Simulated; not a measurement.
# Bi2N4BrEr, a composed functional: a self-consistent calculation at fixed positions

Program: an electronic-structure code (development build), plane waves with its own PAW datasets. The cell is a known structure type with other elements put in, then strained and with its atoms displaced. It was generated, and needn't be a real material.

## Input

Lengths are in Å, energies in eV and positions fractional. Keys for the starting density, mixing and convergence are left out.

```yaml
crystal:
  lattice:
    - [3.950655, -0.076496, 0.028375]
    - [-0.076496, 3.8169, -0.072305]
    - [0.067206, -0.171255, 9.250354]
  atoms:
    - { symbol: Bi, position: [0.514409, 0.464689, 0.724596] }
    - { symbol: Bi, position: [0.511241, 0.472782, 0.267458] }
    - { symbol: "N", position: [0.503547, 0.979718, 0.843631] }
    - { symbol: "N", position: [0.015191, 0.479823, 0.849945] }
    - { symbol: "N", position: [0.512957, 0.000255, 0.152615] }
    - { symbol: "N", position: [0.001531, 0.515963, 0.158065] }
    - { symbol: Br, position: [0.981166, 0.970946, 0.493727] }
    - { symbol: Er, position: [0.985981, 0.998511, 0.013017] }
kpoints:
  mp_grid: { grid: [5, 5, 2], shift: [0.5, 0.5, 0.0] }
magnetization:
  spin_polarized: false
scf:
  occupations: { method: gaussian, width: 0.2937 }
  lower_state_search: "off"
hamiltonian:
  pseudopotentials: { kind: paw }
  xc: { exchange: { rpw86: 0.83, slater: 0.17 }, correlation: pbesol }
basis:
  ecutwfc: 420
```

## Result

- Free energy: -41271.1041 eV per cell, -5158.8880 eV per atom (its zero depends on the PAW datasets)
- Energy extrapolated to zero smearing: -41270.8394 eV per cell
- Valence electrons: 79
- k-points at the start of the run: 26
- Spin: not polarised

Electrons near each atom are the smooth valence density's integral over a sphere (radii in Å: Bi 1.40, N 1.02, Br 1.40, Er 1.40). The spheres may overlap, only waves up to 11 Å⁻¹ are summed, and the values aren't ionic charges.

| Atom | Electrons |
|---|---|
| Bi 1 | 12.86 |
| Bi 2 | 12.97 |
| N 3 | 4.69 |
| N 4 | 4.65 |
| N 5 | 4.83 |
| N 6 | 4.77 |
| Br 7 | 6.05 |
| Er 8 | 20.14 |

Long-wave Fourier components of the smooth valence density, as its integral over the cell times exp(-iG·r), in electrons:

| h k l | d, Å | Re | Im |
|---|---|---|---|
| 0 0 1 | 9.245 | 21.5 | -2.12 |
| 0 0 2 | 4.622 | -4.74 | -3.54 |
| 1 0 0 | 3.948 | 1.24 | 3.57 |
| 0 1 0 | 3.813 | 1.67 | -2.45 |
| 1 0 1 | 3.648 | 15.2 | -0.83 |
| 1 0 -1 | 3.614 | 14.4 | 2.32 |
| 0 1 -1 | 3.572 | 13.9 | 1.32 |
| 0 1 1 | 3.480 | 15.4 | -0.99 |
| 0 0 3 | 3.082 | 4.12 | -3.20 |
| 1 0 2 | 3.022 | 33.2 | -0.84 |
| 0 1 -2 | 2.996 | 31.8 | 5.03 |
| 1 0 -2 | 2.982 | 31.2 | 1.60 |
| 0 1 2 | 2.889 | 30.8 | 1.63 |
| 1 -1 0 | 2.798 | 17.4 | -1.86 |

This state isn't known to be the ground state.
